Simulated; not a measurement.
# OsAu, r2SCAN: a self-consistent calculation at fixed positions

Program: an electronic-structure code (development build), plane waves with its own PAW datasets. The system is an isolated atom, molecule or cluster in a periodic box.

## Input

Lengths are in Å, energies in eV and positions fractional. Keys for the starting density, mixing and convergence are left out.

```yaml
crystal:
  lattice:
    - [10.46473, 0.0, 0.0]
    - [0.0, 11.911415, 0.0]
    - [0.0, 0.0, 12.252309]
  atoms:
    - { symbol: Os, position: [0.450845281, 0.601546023, 0.606381335], spin: 4.0 }
    - { symbol: Au, position: [0.549154719, 0.398453977, 0.393618665], spin: 1.0 }
kpoints:
  mp_grid: { grid: [1, 1, 1], shift: [0.0, 0.0, 0.0] }
magnetization:
  spin_polarized: true
scf:
  occupations: { method: gaussian, width: 0.0293 }
hamiltonian:
  pseudopotentials: { kind: paw }
  xc: r2scan
basis:
  ecutwfc: 500
```

## Result

- Free energy: -24550.1657 eV per cell, -12275.0829 eV per atom (its zero depends on the PAW datasets)
- Energy extrapolated to zero smearing: -24550.1657 eV per cell
- Valence electrons: 35
- k-points at the start of the run: 1
- Spin: collinear
- Total spin moment of the cell: about 5.0 μB

Electrons near each atom are the smooth valence density's integral over a sphere (radii in Å: Os 1.40, Au 1.40). The spheres may overlap, only waves up to 11 Å⁻¹ are summed, and the values aren't ionic charges. The spin moments are the program's own, from other spheres that don't overlap.

| Atom | Electrons | Spin moment, μB |
|---|---|---|
| Os 1 | 14.01 | 3.98 |
| Au 2 | 17.62 | 0.47 |

Long-wave Fourier components of the smooth valence density, as its integral over the cell times exp(-iG·r), in electrons:

| h k l | d, Å | Re | Im |
|---|---|---|---|
| 0 0 1 | 12.252 | -26.5 | -2.08 |
| 0 1 0 | 11.911 | -27.1 | -2.00 |
| 1 0 0 | 10.465 | -31.7 | 1.03 |
| 0 1 1 | 8.541 | 8.55 | 3.31 |
| 0 1 -1 | 8.541 | 32.6 | -0.10 |
| 1 0 1 | 7.957 | 30.1 | 1.17 |
| 1 0 -1 | 7.957 | 18.0 | -2.82 |
| 1 1 0 | 7.862 | 30.3 | 1.10 |
| 1 -1 0 | 7.862 | 18.8 | -2.70 |
| 1 1 1 | 6.617 | -16.8 | -2.86 |
| 1 1 -1 | 6.617 | -29.3 | 1.10 |
| 1 -1 1 | 6.617 | -29.9 | 0.87 |
| 1 -1 -1 | 6.617 | 1.31 | 3.42 |
| 0 0 2 | 6.126 | 7.12 | 3.16 |

This state isn't known to be the ground state.
